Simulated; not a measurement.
# Ag3Ca3As3, a composed functional: a self-consistent calculation at fixed positions

Program: an electronic-structure code (development build), plane waves with its own PAW datasets. The cell is disordered. It was generated, and needn't be a real material.

## Input

Lengths are in Å, energies in eV and positions fractional. Keys for the starting density, mixing and convergence are left out.

```yaml
crystal:
  lattice:
    - [7.085328, 0.517843, 0.038996]
    - [0.005228, 5.314275, 1.814267]
    - [-2.292345, -4.317622, 4.385479]
  atoms:
    - { symbol: Ag, position: [0.328432, 0.59687, 0.76578] }
    - { symbol: Ag, position: [0.951049, 0.806226, 0.56995] }
    - { symbol: Ag, position: [0.317516, 0.481644, 0.288654] }
    - { symbol: Ca, position: [0.056753, 0.965872, 0.117444] }
    - { symbol: Ca, position: [0.790234, 0.441084, 0.026122] }
    - { symbol: Ca, position: [0.6291, 0.060781, 0.206854] }
    - { symbol: As, position: [0.447304, 0.008238, 0.516824] }
    - { symbol: As, position: [0.661688, 0.708809, 0.704329] }
    - { symbol: As, position: [0.287769, 0.161094, 0.832479] }
kpoints:
  mp_grid: { grid: [3, 4, 3], shift: [0.0, 0.0, 0.5] }
magnetization:
  spin_polarized: false
scf:
  occupations: { method: fermi_dirac }
  lower_state_search: "off"
hamiltonian:
  pseudopotentials: { kind: paw }
  xc:
    exchange: { pbe: { weight: 1.0, kappa: 1.282, mu: 0.2025 } }
    correlation: pbesol
basis:
  ecutwfc: 420
```

## Result

- Free energy: -42803.9686 eV per cell, -4755.9965 eV per atom (its zero depends on the PAW datasets)
- Energy extrapolated to zero smearing: -42803.9020 eV per cell
- Valence electrons: 132
- k-points at the start of the run: 19
- Spin: not polarised

Electrons near each atom are the smooth valence density's integral over a sphere (radii in Å: Ag 1.40, Ca 1.40, As 1.40). The spheres may overlap, only waves up to 11 Å⁻¹ are summed, and the values aren't ionic charges.

| Atom | Electrons |
|---|---|
| Ag 1 | 18.05 |
| Ag 2 | 18.04 |
| Ag 3 | 18.07 |
| Ca 4 | 8.48 |
| Ca 5 | 8.46 |
| Ca 6 | 8.50 |
| As 7 | 14.06 |
| As 8 | 14.11 |
| As 9 | 14.02 |

Long-wave Fourier components of the smooth valence density, as the integral over the cell of the density times exp(-iG·r), in electrons:

| h k l | d, Å | Re | Im |
|---|---|---|---|
| 1 0 0 | 6.499 | -17.8 | -20.5 |
| 0 0 1 | 5.502 | -11.8 | 18.4 |
| 1 0 -1 | 5.391 | 1.75 | 4.57 |
| 0 1 0 | 5.102 | -0.02 | 19.6 |
| 0 1 -1 | 4.877 | 11.4 | -20.9 |
| 1 1 -1 | 4.484 | -4.40 | -6.86 |
| 1 -1 0 | 4.234 | 19.7 | 0.01 |
| 1 1 0 | 3.823 | -7.13 | 18.7 |
| 1 0 1 | 3.558 | 6.62 | -5.16 |
| 1 -1 1 | 3.498 | 6.30 | 14.4 |
| 2 0 -1 | 3.468 | -14.3 | -3.59 |
| 2 0 0 | 3.249 | -12.1 | 23.6 |
| 1 -1 -1 | 3.229 | -5.49 | -11.7 |
| 1 1 -2 | 3.209 | -11.7 | -9.78 |

This state isn't known to be the ground state.
